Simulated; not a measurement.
# Au4Ge4, r2SCAN: a self-consistent calculation at fixed positions

Program: an electronic-structure code (development build), plane waves with its own PAW datasets. The cell is a known structure type with other elements put in, then strained and with its atoms displaced. It was generated, and needn't be a real material.

## Input

Lengths are in Å, energies in eV and positions fractional. Keys for the starting density, mixing and convergence are left out.

```yaml
crystal:
  lattice:
    - [6.769024, 0.005896, -0.038992]
    - [0.005267, 6.039472, 0.036209]
    - [-0.021666, 0.022522, 3.805835]
  atoms:
    - { symbol: Au, position: [0.17334, 0.040219, 0.288079] }
    - { symbol: Au, position: [0.829007, 0.007723, 0.80602] }
    - { symbol: Au, position: [0.679427, 0.460497, 0.799312] }
    - { symbol: Au, position: [0.295594, 0.562783, 0.259726] }
    - { symbol: Ge, position: [0.570894, 0.180402, 0.175792] }
    - { symbol: Ge, position: [0.423487, 0.814819, 0.74953] }
    - { symbol: Ge, position: [0.068433, 0.322436, 0.757317] }
    - { symbol: Ge, position: [0.88366, 0.679164, 0.196325] }
kpoints:
  mp_grid: { grid: [3, 3, 5], shift: [0.5, 0.5, 0.5] }
magnetization:
  spin_polarized: false
scf:
  occupations: { method: fermi_dirac, width: 0.0311 }
  lower_state_search: "off"
hamiltonian:
  pseudopotentials: { kind: paw }
  xc: r2scan
basis:
  ecutwfc: 500
```

## Result

- Free energy: -69863.2565 eV per cell, -8732.9071 eV per atom (its zero depends on the PAW datasets)
- Energy extrapolated to zero smearing: -69863.2512 eV per cell
- Valence electrons: 132
- k-points at the start of the run: 23
- Spin: not polarised

Electrons near each atom are the smooth valence density's integral over a sphere (radii in Å: Au 1.40, Ge 1.40). The spheres may overlap, only waves up to 11 Å⁻¹ are summed, and the values aren't ionic charges.

| Atom | Electrons |
|---|---|
| Au 1 | 17.87 |
| Au 2 | 18.03 |
| Au 3 | 18.04 |
| Au 4 | 17.87 |
| Ge 5 | 13.01 |
| Ge 6 | 12.86 |
| Ge 7 | 12.93 |
| Ge 8 | 12.91 |

Long-wave Fourier components of the smooth valence density, as its integral over the cell times exp(-iG·r), in electrons:

| h k l | d, Å | Re | Im |
|---|---|---|---|
| 1 0 0 | 6.769 | 2.18 | 1.68 |
| 0 1 0 | 6.039 | 0.63 | -2.45 |
| 1 1 0 | 4.510 | 11.8 | -4.53 |
| 1 -1 0 | 4.502 | 3.08 | 3.03 |
| 0 0 1 | 3.805 | 13.8 | 0.61 |
| 2 0 0 | 3.384 | -13.2 | 0.07 |
| 1 0 -1 | 3.333 | 23.4 | 15.3 |
| 1 0 1 | 3.301 | -27.1 | 14.4 |
| 0 1 1 | 3.237 | 4.14 | -2.44 |
| 0 1 -1 | 3.202 | -6.68 | -2.00 |
| 0 2 0 | 3.020 | 15.9 | -9.95 |
| 2 1 0 | 2.955 | -30.6 | -2.60 |
| 2 -1 0 | 2.950 | 40.3 | 7.48 |
| 1 -1 -1 | 2.930 | 23.6 | -0.77 |

This state isn't known to be the ground state.
